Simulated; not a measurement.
# Ba2PdO3, a composed functional: a self-consistent calculation at fixed positions

Program: an electronic-structure code (development build), plane waves with its own PAW datasets. The cell is strained, with displaced atoms. It was generated, and needn't be a real material.

## Input

Lengths are in Å, energies in eV and positions fractional. Keys for the starting density, mixing and convergence are left out.

```yaml
crystal:
  lattice:
    - [-0.037302, -0.089309, 3.920913]
    - [0.074218, -4.100703, 0.094985]
    - [6.463824, 1.973719, -2.072781]
  atoms:
    - { symbol: Ba, position: [0.378913, 0.421661, 0.713353] }
    - { symbol: Ba, position: [0.664236, 0.643111, 0.305308] }
    - { symbol: Pd, position: [0.01728, 0.034246, 0.970869], spin: 1.0 }
    - { symbol: O, position: [0.041531, 0.530825, 0.015278] }
    - { symbol: O, position: [0.222736, 0.152874, 0.274492] }
    - { symbol: O, position: [0.897642, 0.858816, 0.683331] }
kpoints:
  mp_grid: { grid: [3, 3, 2], shift: [0, 0, 0] }
magnetization:
  spin_polarized: true
scf:
  occupations: { method: fermi_dirac }
hamiltonian:
  pseudopotentials: { kind: paw }
  xc: { preset: r2scan0, exx: 0.284 }
basis:
  ecutwfc: 500
```

## Result

The hybrid ran on the mesh above. Its free energy and density were then corrected to a 5×5×3 mesh, by adding the change that an r2SCAN run showed between the two meshes.

- Free energy: -20622.5494 eV per cell, -3437.0916 eV per atom (its zero depends on the PAW datasets)
- Valence electrons: 56
- k-points at the start of the run: 10
- Spin: collinear, with every site's spin moment under 0.01 μB

Electrons near each atom are the smooth valence density's integral over a sphere (radii in Å: Ba 1.40, Pd 1.40, O 0.95). The spheres may overlap, only waves up to 11 Å⁻¹ are summed, and the values aren't ionic charges.

| Atom | Electrons |
|---|---|
| Ba 1 | 7.40 |
| Ba 2 | 7.43 |
| Pd 3 | 17.86 |
| O 4 | 5.71 |
| O 5 | 5.70 |
| O 6 | 5.79 |

Long-wave Fourier components of the smooth valence density, as its integral over the cell times exp(-iG·r), in electrons:

| h k l | d, Å | Re | Im |
|---|---|---|---|
| 0 0 1 | 6.478 | 14.1 | 2.12 |
| 0 1 0 | 3.948 | 6.90 | -0.55 |
| 0 1 -1 | 3.864 | 9.53 | -5.28 |
| 1 0 -1 | 3.771 | 18.4 | -7.65 |
| 1 0 0 | 3.728 | 17.2 | -3.89 |
| 0 0 2 | 3.239 | 1.66 | 2.21 |
| 0 1 1 | 3.029 | 4.27 | -1.39 |
| 1 0 -2 | 2.932 | 14.2 | -0.69 |
| 0 1 -2 | 2.918 | 3.34 | -4.29 |
| 1 1 -1 | 2.899 | 19.3 | -10.3 |
| 1 0 1 | 2.872 | 12.6 | 0.28 |
| 1 -1 0 | 2.767 | 20.3 | -1.09 |
| 1 1 0 | 2.657 | 3.11 | -0.13 |
| 1 1 -2 | 2.635 | -0.11 | -3.82 |

This state isn't known to be the ground state.
